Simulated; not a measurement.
# Ir4Se8, BLYP: a self-consistent calculation at fixed positions

Program: an electronic-structure code (development build), plane waves with its own PAW datasets. The cell is a known structure type with other elements put in, then strained and with its atoms displaced. It was generated, and needn't be a real material.

## Input

Lengths are in Å, energies in eV and positions fractional. Keys for the starting density, mixing and convergence are left out.

```yaml
crystal:
  lattice:
    - [6.933212, -0.003072, -0.002158]
    - [-0.003072, 6.931865, 0.003042]
    - [-0.002158, 0.003042, 6.927705]
  atoms:
    - { symbol: Ir, position: [0.996685, 0.993413, 0.997194] }
    - { symbol: Ir, position: [0.516385, 0.006303, 0.493886] }
    - { symbol: Ir, position: [0.508075, 0.494523, 0.997245] }
    - { symbol: Ir, position: [0.997382, 0.490627, 0.491491] }
    - { symbol: Se, position: [0.61823, 0.619328, 0.618101] }
    - { symbol: Se, position: [0.87295, 0.36805, 0.124484] }
    - { symbol: Se, position: [0.116549, 0.881175, 0.370098] }
    - { symbol: Se, position: [0.373443, 0.129914, 0.888165] }
    - { symbol: Se, position: [0.374763, 0.36528, 0.383738] }
    - { symbol: Se, position: [0.131274, 0.629912, 0.872877] }
    - { symbol: Se, position: [0.87737, 0.123197, 0.625823] }
    - { symbol: Se, position: [0.629747, 0.878155, 0.106617] }
kpoints:
  mp_grid: { grid: [3, 3, 3], shift: [0.5, 0.5, 0.5] }
magnetization:
  spin_polarized: false
scf:
  occupations: { method: fermi_dirac, width: 0.1221 }
  lower_state_search: "off"
hamiltonian:
  pseudopotentials: { kind: paw }
  xc: blyp
basis:
  ecutwfc: 420
```

## Result

- Free energy: -91680.3664 eV per cell, -7640.0305 eV per atom (its zero depends on the PAW datasets)
- Energy extrapolated to zero smearing: -91680.0833 eV per cell
- Valence electrons: 196
- k-points at the start of the run: 14
- Spin: not polarised

Electrons near each atom are the smooth valence density's integral over a sphere (radii in Å: Ir 1.40, Se 1.40). The spheres may overlap, only waves up to 11 Å⁻¹ are summed, and the values aren't ionic charges.

| Atom | Electrons |
|---|---|
| Ir 1 | 15.42 |
| Ir 2 | 15.39 |
| Ir 3 | 15.39 |
| Ir 4 | 15.38 |
| Se 5 | 14.64 |
| Se 6 | 14.67 |
| Se 7 | 14.63 |
| Se 8 | 14.65 |
| Se 9 | 14.66 |
| Se 10 | 14.65 |
| Se 11 | 14.67 |
| Se 12 | 14.66 |

Long-wave Fourier components of the smooth valence density, as its integral over the cell times exp(-iG·r), in electrons:

| h k l | d, Å | Re | Im |
|---|---|---|---|
| 1 0 0 | 6.933 | 0.24 | 2.77 |
| 0 1 0 | 6.932 | 1.45 | -3.31 |
| 0 0 1 | 6.928 | 1.26 | -0.46 |
| 1 -1 0 | 4.904 | 2.21 | -0.14 |
| 0 1 1 | 4.902 | 0.53 | 1.04 |
| 1 0 -1 | 4.902 | -1.19 | 1.03 |
| 1 1 0 | 4.900 | 2.09 | 2.66 |
| 1 0 1 | 4.899 | -0.18 | -1.85 |
| 0 1 -1 | 4.898 | 3.63 | 3.31 |
| 1 -1 -1 | 4.005 | 14.9 | -2.94 |
| 1 -1 1 | 4.001 | 10.1 | -0.59 |
| 1 1 1 | 4.001 | 12.7 | 2.40 |
| 1 1 -1 | 4.000 | 13.9 | -2.22 |
| 2 0 0 | 3.467 | 45.0 | -2.46 |

This state isn't known to be the ground state.
